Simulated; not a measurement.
# FeAlF5N, PBE: a self-consistent calculation at fixed positions

Program: an electronic-structure code (development build), plane waves with its own PAW datasets. The cell is a crystal's, with a point defect. It was generated, and needn't be a real material.

## Input

Lengths are in Å, energies in eV and positions fractional. Keys for the starting density, mixing and convergence are left out.

```yaml
crystal:
  lattice:
    - [-0.009623, 0.00604, 3.698488]
    - [3.894646, -3.237835, 1.83393]
    - [3.913342, 3.2487, -1.854026]
  atoms:
    - { symbol: Fe, position: [0.023282, 0.001646, 0.007577] }
    - { symbol: Al, position: [0.96999, 0.489778, 0.51516] }
    - { symbol: F, position: [0.019268, 0.7322, 0.729577] }
    - { symbol: F, position: [0.012126, 0.257702, 0.295889] }
    - { symbol: F, position: [0.485358, 0.483936, 0.475095] }
    - { symbol: F, position: [0.699808, 0.803443, 0.209125] }
    - { symbol: F, position: [0.290919, 0.230687, 0.796862] }
    - { symbol: "N", position: [0.565121, 0.583202, 0.967659] }
kpoints:
  mp_grid: { grid: [6, 4, 4], shift: [0.5, 0.5, 0.5] }
magnetization:
  spin_polarized: false
scf:
  occupations: { method: fermi_dirac }
  lower_state_search: "off"
hamiltonian:
  pseudopotentials: { kind: paw }
  xc: pbe
basis:
  ecutwfc: 420
```

## Result

- Free energy: -9438.3712 eV per cell, -1179.7964 eV per atom (its zero depends on the PAW datasets)
- Energy extrapolated to zero smearing: -9438.2048 eV per cell
- Valence electrons: 59
- k-points at the start of the run: 48
- Spin: not polarised

Electrons near each atom are the smooth valence density's integral over a sphere (radii in Å: Fe 1.40, Al 1.40, F 0.96, N 1.02). The spheres may overlap, only waves up to 11 Å⁻¹ are summed, and the values aren't ionic charges.

| Atom | Electrons |
|---|---|
| Fe 1 | 14.98 |
| Al 2 | 4.39 |
| F 3 | 6.72 |
| F 4 | 6.75 |
| F 5 | 6.80 |
| F 6 | 6.67 |
| F 7 | 6.74 |
| N 8 | 4.24 |

Long-wave Fourier components of the smooth valence density, as its integral over the cell times exp(-iG·r), in electrons:

| h k l | d, Å | Re | Im |
|---|---|---|---|
| 0 0 1 | 4.999 | 11.0 | -0.52 |
| 0 1 0 | 4.985 | 4.08 | 0.76 |
| 0 1 1 | 3.904 | 16.1 | 1.06 |
| 1 0 -1 | 3.349 | 0.28 | -0.26 |
| 1 1 0 | 3.336 | 6.98 | -2.84 |
| 0 1 -1 | 3.246 | 16.7 | 4.60 |
| 1 0 0 | 3.218 | 11.3 | -2.06 |
| 1 1 -1 | 3.209 | 16.5 | -3.83 |
| 0 0 2 | 2.499 | 0.33 | 3.33 |
| 0 2 0 | 2.493 | -1.72 | -0.19 |
| 1 -1 -1 | 2.487 | -3.48 | -0.24 |
| 1 0 -2 | 2.486 | -7.39 | 1.68 |
| 1 1 1 | 2.479 | -4.76 | -3.98 |
| 1 2 0 | 2.472 | -6.05 | 0.24 |

This state isn't known to be the ground state.
